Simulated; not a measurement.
# Br7Gd6, PBE: a self-consistent calculation at fixed positions

Program: an electronic-structure code (development build), plane waves with its own PAW datasets. The cell is disordered. It was generated, and needn't be a real material.

## Input

Lengths are in Å, energies in eV and positions fractional. Keys for the starting density, mixing and convergence are left out.

```yaml
crystal:
  lattice:
    - [8.388181, 0.103595, -0.608691]
    - [-0.753173, 7.465582, 1.099693]
    - [-0.560879, 1.077468, 6.785519]
  atoms:
    - { symbol: Br, position: [0.104989, 0.555339, 0.898539] }
    - { symbol: Br, position: [0.420613, 0.041235, 0.12466] }
    - { symbol: Br, position: [0.07601, 0.294333, 0.325687] }
    - { symbol: Br, position: [0.610016, 0.640146, 0.82333] }
    - { symbol: Gd, position: [0.316914, 0.345822, 0.705838] }
    - { symbol: Gd, position: [0.152123, 0.73564, 0.261456] }
    - { symbol: Gd, position: [0.813261, 0.471913, 0.486421] }
    - { symbol: Gd, position: [0.668259, 0.055302, 0.836626] }
    - { symbol: Gd, position: [0.938311, 0.905092, 0.579434] }
    - { symbol: Gd, position: [0.425593, 0.425446, 0.199375] }
    - { symbol: Br, position: [0.441623, 0.891952, 0.523221] }
    - { symbol: Br, position: [0.765198, 0.209593, 0.208179] }
    - { symbol: Br, position: [0.282256, 0.90491, 0.824497] }
kpoints:
  mp_grid: { grid: [2, 3, 3], shift: [0.0, 0.0, 0.0] }
magnetization:
  spin_polarized: false
scf:
  occupations: { method: fermi_dirac }
  lower_state_search: "off"
hamiltonian:
  pseudopotentials: { kind: paw }
  xc: pbe
basis:
  ecutwfc: 420
```

## Result

- Free energy: -75441.4295 eV per cell, -5803.1869 eV per atom (its zero depends on the PAW datasets)
- Energy extrapolated to zero smearing: -75438.7582 eV per cell
- Valence electrons: 157
- k-points at the start of the run: 10
- Spin: not polarised

Electrons near each atom are the smooth valence density's integral over a sphere (radii in Å: Br 1.40, Gd 1.40). The spheres may overlap, only waves up to 11 Å⁻¹ are summed, and the values aren't ionic charges.

| Atom | Electrons |
|---|---|
| Br 1 | 6.13 |
| Br 2 | 6.24 |
| Br 3 | 6.15 |
| Br 4 | 6.11 |
| Gd 5 | 15.81 |
| Gd 6 | 15.83 |
| Gd 7 | 15.82 |
| Gd 8 | 15.81 |
| Gd 9 | 15.82 |
| Gd 10 | 15.82 |
| Br 11 | 6.23 |
| Br 12 | 6.16 |
| Br 13 | 6.24 |

Long-wave Fourier components of the smooth valence density, as its integral over the cell times exp(-iG·r), in electrons:

| h k l | d, Å | Re | Im |
|---|---|---|---|
| 1 0 0 | 8.303 | -4.76 | -7.99 |
| 0 1 0 | 7.212 | -6.36 | -3.07 |
| 0 0 1 | 6.512 | -14.7 | 3.91 |
| 0 1 1 | 5.749 | 7.82 | 14.1 |
| 1 -1 0 | 5.599 | -5.12 | -6.77 |
| 1 0 -1 | 5.474 | -10.9 | -3.96 |
| 1 1 0 | 5.303 | 7.79 | 31.7 |
| 1 -1 -1 | 5.115 | 0.87 | -1.01 |
| 1 0 1 | 4.834 | -35.1 | -15.5 |
| 1 1 1 | 4.415 | -7.23 | -7.56 |
| 0 1 -1 | 4.250 | 3.19 | -23.3 |
| 2 0 0 | 4.151 | -10.1 | 12.4 |
| 1 1 -1 | 3.864 | 5.67 | 32.3 |
| 2 0 -1 | 3.722 | -0.69 | -10.5 |

This state isn't known to be the ground state.
